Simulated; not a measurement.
# Mn4O4Al4, PBE: a self-consistent calculation at fixed positions

Program: an electronic-structure code (development build), plane waves with its own PAW datasets. The cell is a known structure type with other elements put in, at an estimated volume. It was generated, and needn't be a real material.

## Input

Lengths are in Å, energies in eV and positions fractional. Keys for the starting density, mixing and convergence are left out.

```yaml
crystal:
  lattice:
    - [3.36689579, 2.8169315, 0.0]
    - [0.0, 2.8169315, 7.28636912]
    - [3.36689579, 0.0, 7.28636912]
  atoms:
    - { symbol: Mn, position: [0.199, 0.051, 0.051] }
    - { symbol: Mn, position: [0.699, 0.551, 0.551] }
    - { symbol: Mn, position: [0.301, 0.449, 0.449] }
    - { symbol: Mn, position: [0.801, 0.949, 0.949] }
    - { symbol: O, position: [0.0175, 0.7325, 0.2325] }
    - { symbol: O, position: [0.5175, 0.2325, 0.7325] }
    - { symbol: O, position: [0.4825, 0.7675, 0.2675] }
    - { symbol: O, position: [0.9825, 0.2675, 0.7675] }
    - { symbol: Al, position: [0.34, 0.41, 0.91] }
    - { symbol: Al, position: [0.84, 0.91, 0.41] }
    - { symbol: Al, position: [0.16, 0.09, 0.59] }
    - { symbol: Al, position: [0.66, 0.59, 0.09] }
kpoints:
  mp_grid: { grid: [4, 4, 4], shift: [0.5, 0.0, 0.5] }
magnetization:
  spin_polarized: true
scf:
  occupations: { method: fermi_dirac }
hamiltonian:
  pseudopotentials: { kind: paw }
  xc: pbe
basis:
  ecutwfc: 420
```

## Result

- Free energy: -19998.4740 eV per cell, -1666.5395 eV per atom (its zero depends on the PAW datasets)
- Energy extrapolated to zero smearing: -19998.3541 eV per cell
- Valence electrons: 96
- k-points at the start of the run: 32 (the crystal's symmetry wasn't imposed)
- Spin: collinear
- Total spin moment of the cell: about 0.0 μB

Electrons near each atom are the smooth valence density's integral over a sphere (radii in Å: Mn 1.40, O 0.95, Al 1.40). The spheres may overlap, only waves up to 11 Å⁻¹ are summed, and the values aren't ionic charges. The spin moments are the program's own, from other spheres that don't overlap.

| Atom | Electrons | Spin moment, μB |
|---|---|---|
| Mn 1 | 17.74 | -0.33 |
| Mn 2 | 17.74 | -0.33 |
| Mn 3 | 17.74 | 0.33 |
| Mn 4 | 17.74 | 0.33 |
| O 5 | 6.15 | 0.01 |
| O 6 | 6.15 | 0.01 |
| O 7 | 6.15 | -0.01 |
| O 8 | 6.15 | -0.01 |
| Al 9 | 2.52 | 0.01 |
| Al 10 | 2.52 | 0.01 |
| Al 11 | 2.52 | -0.01 |
| Al 12 | 2.52 | -0.01 |

Long-wave Fourier components of the smooth valence density, as its integral over the cell times exp(-iG·r), in electrons:

| h k l | d, Å | Re | Im |
|---|---|---|---|
| 0 1 1 | 7.286 | 63.0 | 0.00 |
| 0 2 2 | 3.643 | 27.4 | 0.00 |
| 1 1 2 | 3.056 | -23.8 | 0.00 |
| 1 -1 0 | 3.056 | 23.8 | 0.00 |
| 1 0 -1 | 2.627 | 26.0 | 0.00 |
| 1 2 1 | 2.627 | -26.0 | 0.00 |
| 1 2 3 | 2.473 | -28.3 | 0.00 |
| 1 -2 -1 | 2.473 | 28.3 | 0.00 |
| 0 3 3 | 2.429 | -0.59 | 0.00 |
| 1 3 2 | 2.228 | -37.4 | 0.00 |
| 1 -1 -2 | 2.228 | 37.4 | 0.00 |
| 0 1 -1 | 2.160 | 19.5 | 0.00 |
| 2 1 1 | 2.160 | -19.5 | 0.00 |
| 2 2 2 | 2.071 | -12.4 | 0.00 |

This state isn't known to be the ground state.
